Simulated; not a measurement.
# Cu3O7CeBa2, r2SCAN: a self-consistent calculation at fixed positions

Program: an electronic-structure code (development build), plane waves with its own PAW datasets. The cell is a known structure type with other elements put in, at an estimated volume. It was generated, and needn't be a real material.

## Input

Lengths are in Å, energies in eV and positions fractional. Keys for the starting density, mixing and convergence are left out.

```yaml
crystal:
  lattice:
    - [3.86336157, 0.0, 0.0]
    - [0.0, 3.91955595, 0.0]
    - [0.0, 0.0, 11.77472453]
  atoms:
    - { symbol: Cu, position: [0.0, 0.0, 0.0] }
    - { symbol: O, position: [0.0, 0.5, 0.0] }
    - { symbol: Ce, position: [0.5, 0.5, 0.5] }
    - { symbol: O, position: [0.5, 0.0, 0.361] }
    - { symbol: O, position: [0.5, 0.0, 0.639] }
    - { symbol: O, position: [0.0, 0.5, 0.357] }
    - { symbol: O, position: [0.0, 0.5, 0.643] }
    - { symbol: Cu, position: [0.0, 0.0, 0.35] }
    - { symbol: Cu, position: [0.0, 0.0, 0.65] }
    - { symbol: O, position: [0.0, 0.0, 0.166] }
    - { symbol: O, position: [0.0, 0.0, 0.834] }
    - { symbol: Ba, position: [0.5, 0.5, 0.1824] }
    - { symbol: Ba, position: [0.5, 0.5, 0.8176] }
kpoints:
  mp_grid: { grid: [5, 5, 2], shift: [0.5, 0.5, 0.0] }
magnetization:
  spin_polarized: false
scf:
  occupations: { method: gaussian, width: 0.0752 }
  lower_state_search: standard
hamiltonian:
  pseudopotentials: { kind: paw }
  xc: r2scan
basis:
  ecutwfc: 500
```

## Result

- Free energy: -42400.3836 eV per cell, -3261.5680 eV per atom (its zero depends on the PAW datasets)
- Energy extrapolated to zero smearing: -42400.3754 eV per cell
- Valence electrons: 131
- k-points at the start of the run: 18
- Spin: not polarised

Electrons near each atom are the smooth valence density's integral over a sphere (radii in Å: Cu 1.40, O 0.95, Ce 1.40, Ba 1.40). The spheres may overlap, only waves up to 11 Å⁻¹ are summed, and the values aren't ionic charges.

| Atom | Electrons |
|---|---|
| Cu 1 | 18.96 |
| O 2 | 5.63 |
| Ce 3 | 9.19 |
| O 4 | 5.69 |
| O 5 | 5.69 |
| O 6 | 5.68 |
| O 7 | 5.68 |
| Cu 8 | 19.21 |
| Cu 9 | 19.21 |
| O 10 | 5.65 |
| O 11 | 5.65 |
| Ba 12 | 7.41 |
| Ba 13 | 7.41 |

Long-wave Fourier components of the smooth valence density, as its integral over the cell times exp(-iG·r), in electrons:

| h k l | d, Å | Re | Im |
|---|---|---|---|
| 0 0 1 | 11.775 | -9.79 | 0.00 |
| 0 0 2 | 5.887 | 1.43 | 0.00 |
| 0 0 3 | 3.925 | 42.7 | 0.00 |
| 0 1 0 | 3.920 | 36.2 | 0.00 |
| 1 0 0 | 3.863 | 46.7 | 0.00 |
| 0 1 1 | 3.719 | -0.87 | 0.00 |
| 0 1 -1 | 3.719 | -0.87 | 0.00 |
| 1 0 1 | 3.671 | 9.74 | 0.00 |
| 1 0 -1 | 3.671 | 9.74 | 0.00 |
| 0 1 2 | 3.263 | -3.20 | 0.00 |
| 0 1 -2 | 3.263 | -3.20 | 0.00 |
| 1 0 2 | 3.230 | 5.43 | 0.00 |
| 1 0 -2 | 3.230 | 5.43 | 0.00 |
| 0 0 4 | 2.944 | -22.0 | 0.00 |

This state isn't known to be the ground state.
